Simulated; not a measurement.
# Bi8Ti4, r2SCAN: a self-consistent calculation at fixed positions

Program: an electronic-structure code (development build), plane waves with its own PAW datasets. The cell is a slab in vacuum. It was generated, and needn't be a real material.

## Input

Lengths are in Å, energies in eV and positions fractional. Keys for the starting density, mixing and convergence are left out.

```yaml
crystal:
  lattice:
    - [10.220409, 0.0, 0.0]
    - [0.850601, 5.852691, 0.0]
    - [0.0, 0.0, 21.07692483]
  atoms:
    - { symbol: Bi, position: [0.006898, 0.933663, 0.54921884] }
    - { symbol: Bi, position: [0.294259, 0.868689, 0.57566235] }
    - { symbol: Bi, position: [0.804962, 0.459311, 0.51405712] }
    - { symbol: Bi, position: [0.534041, 0.561059, 0.48695327] }
    - { symbol: Bi, position: [0.238205, 0.877609, 0.40328464] }
    - { symbol: Bi, position: [0.190979, 0.376062, 0.49171859] }
    - { symbol: Bi, position: [0.753797, 0.964938, 0.43742833] }
    - { symbol: Bi, position: [0.639593, 0.023665, 0.57828691] }
    - { symbol: Ti, position: [0.947854, 0.155949, 0.41056904] }
    - { symbol: Ti, position: [0.43341, 0.07643, 0.48155588] }
    - { symbol: Ti, position: [0.979199, 0.708933, 0.41041007] }
    - { symbol: Ti, position: [0.363603, 0.336272, 0.59671536] }
kpoints:
  mp_grid: { grid: [2, 3, 1], shift: [0.0, 0.5, 0.0] }
magnetization:
  spin_polarized: false
scf:
  occupations: { method: fermi_dirac }
  lower_state_search: "off"
hamiltonian:
  pseudopotentials: { kind: paw }
  xc: r2scan
efield:
  axis: 3
  dipole_correction: true
  amplitude: 0.027
basis:
  ecutwfc: 500
```

## Result

- Free energy: -109298.5400 eV per cell, -9108.2117 eV per atom (its zero depends on the PAW datasets)
- Energy extrapolated to zero smearing: -109298.3290 eV per cell
- Valence electrons: 168
- k-points at the start of the run: 4
- Spin: not polarised

Electrons near each atom are the smooth valence density's integral over a sphere (radii in Å: Bi 1.40, Ti 1.40). The spheres may overlap, only waves up to 11 Å⁻¹ are summed, and the values aren't ionic charges.

| Atom | Electrons |
|---|---|
| Bi 1 | 12.78 |
| Bi 2 | 12.94 |
| Bi 3 | 12.85 |
| Bi 4 | 12.87 |
| Bi 5 | 12.84 |
| Bi 6 | 12.87 |
| Bi 7 | 13.06 |
| Bi 8 | 12.81 |
| Ti 9 | 10.82 |
| Ti 10 | 10.72 |
| Ti 11 | 10.73 |
| Ti 12 | 10.57 |

Long-wave Fourier components of the smooth valence density, as the integral over the cell of the density times exp(-iG·r), in electrons:

| h k l | d, Å | Re | Im |
|---|---|---|---|
| 0 0 1 | 21.077 | -152 | -3.79 |
| 0 0 2 | 10.539 | 109 | 5.57 |
| 1 0 0 | 10.114 | 2.85 | -8.18 |
| 1 0 1 | 9.119 | 2.45 | -9.89 |
| 1 0 -1 | 9.119 | -5.48 | 21.3 |
| 1 0 2 | 7.297 | -9.16 | 24.5 |
| 1 0 -2 | 7.297 | 5.13 | -24.0 |
| 0 0 3 | 7.026 | -56.2 | -4.65 |
| 0 1 0 | 5.853 | 28.0 | 4.53 |
| 1 0 3 | 5.770 | 15.3 | -28.6 |
| 1 0 -3 | 5.770 | -2.25 | 15.9 |
| 0 1 1 | 5.639 | -16.2 | -4.95 |
| 0 1 -1 | 5.639 | -29.0 | -0.95 |
| 1 1 0 | 5.415 | 6.98 | 7.57 |

This state isn't known to be the ground state.
